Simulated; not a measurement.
# Pb2Ag2Br2O2, PBE with spin-orbit coupling: a self-consistent calculation at fixed positions

Program: an electronic-structure code (development build), plane waves with its own PAW datasets. The cell matches entry 1509154 of the Crystallography Open Database, at 0.999 times its volume per atom.

## Input

Lengths are in Å, energies in eV and positions fractional. Keys for the starting density, mixing and convergence are left out.

```yaml
crystal:
  lattice:
    - [3.979657, 0.0, 0.0]
    - [0.0, 3.979657, 0.0]
    - [0.0, 0.0, 11.066265]
  atoms:
    - { symbol: Pb, position: [0.25, 0.25, 0.8912] }
    - { symbol: Pb, position: [0.75, 0.75, 0.1088] }
    - { symbol: Ag, position: [0.25, 0.25, 0.3447] }
    - { symbol: Ag, position: [0.75, 0.75, 0.6553] }
    - { symbol: Br, position: [0.25, 0.25, 0.596] }
    - { symbol: Br, position: [0.75, 0.75, 0.404] }
    - { symbol: O, position: [0.75, 0.25, 0.0] }
    - { symbol: O, position: [0.25, 0.75, 0.0] }
kpoints:
  mp_grid: { grid: [5, 5, 2], shift: [0.5, 0.5, 0.5] }
magnetization:
  noncollinear: true
  spin_orbit: true
scf:
  occupations: { method: fermi_dirac }
hamiltonian:
  pseudopotentials: { kind: paw_fr }
  xc: pbe
basis:
  ecutwfc: 420
```

## Result

- Free energy: -45776.7685 eV per cell, -5722.0961 eV per atom (its zero depends on the PAW datasets)
- Energy extrapolated to zero smearing: -45776.7677 eV per cell
- Valence electrons: 92
- k-points at the start of the run: 6
- Spin: spinor wavefunctions, with every site's spin moment under 0.01 μB

Electrons near each atom are the smooth valence density's integral over a sphere (radii in Å: Pb 1.40, Ag 1.40, Br 1.40, O 0.95). The spheres may overlap, only waves up to 11 Å⁻¹ are summed, and the values aren't ionic charges.

| Atom | Electrons |
|---|---|
| Pb 1 | 12.01 |
| Pb 2 | 12.01 |
| Ag 3 | 17.86 |
| Ag 4 | 17.86 |
| Br 5 | 6.09 |
| Br 6 | 6.09 |
| O 7 | 5.62 |
| O 8 | 5.62 |

Long-wave Fourier components of the smooth valence density, as its integral over the cell times exp(-iG·r), in electrons:

| h k l | d, Å | Re | Im |
|---|---|---|---|
| 0 0 1 | 11.066 | 0.92 | 0.00 |
| 0 0 2 | 5.533 | 7.26 | 0.00 |
| 0 1 1 | 3.745 | -7.76 | 0.00 |
| 0 1 -1 | 3.745 | 7.76 | 0.00 |
| 1 0 1 | 3.745 | -7.76 | 0.00 |
| 1 0 -1 | 3.745 | 7.76 | 0.00 |
| 0 0 3 | 3.689 | 31.5 | 0.00 |
| 0 1 2 | 3.231 | 34.5 | 0.00 |
| 0 1 -2 | 3.231 | -34.5 | 0.00 |
| 1 0 2 | 3.231 | 34.5 | 0.00 |
| 1 0 -2 | 3.231 | -34.5 | 0.00 |
| 1 1 0 | 2.814 | -34.5 | 0.00 |
| 1 -1 0 | 2.814 | 34.5 | 0.00 |
| 0 0 4 | 2.767 | -25.0 | 0.00 |

This state isn't known to be the ground state.
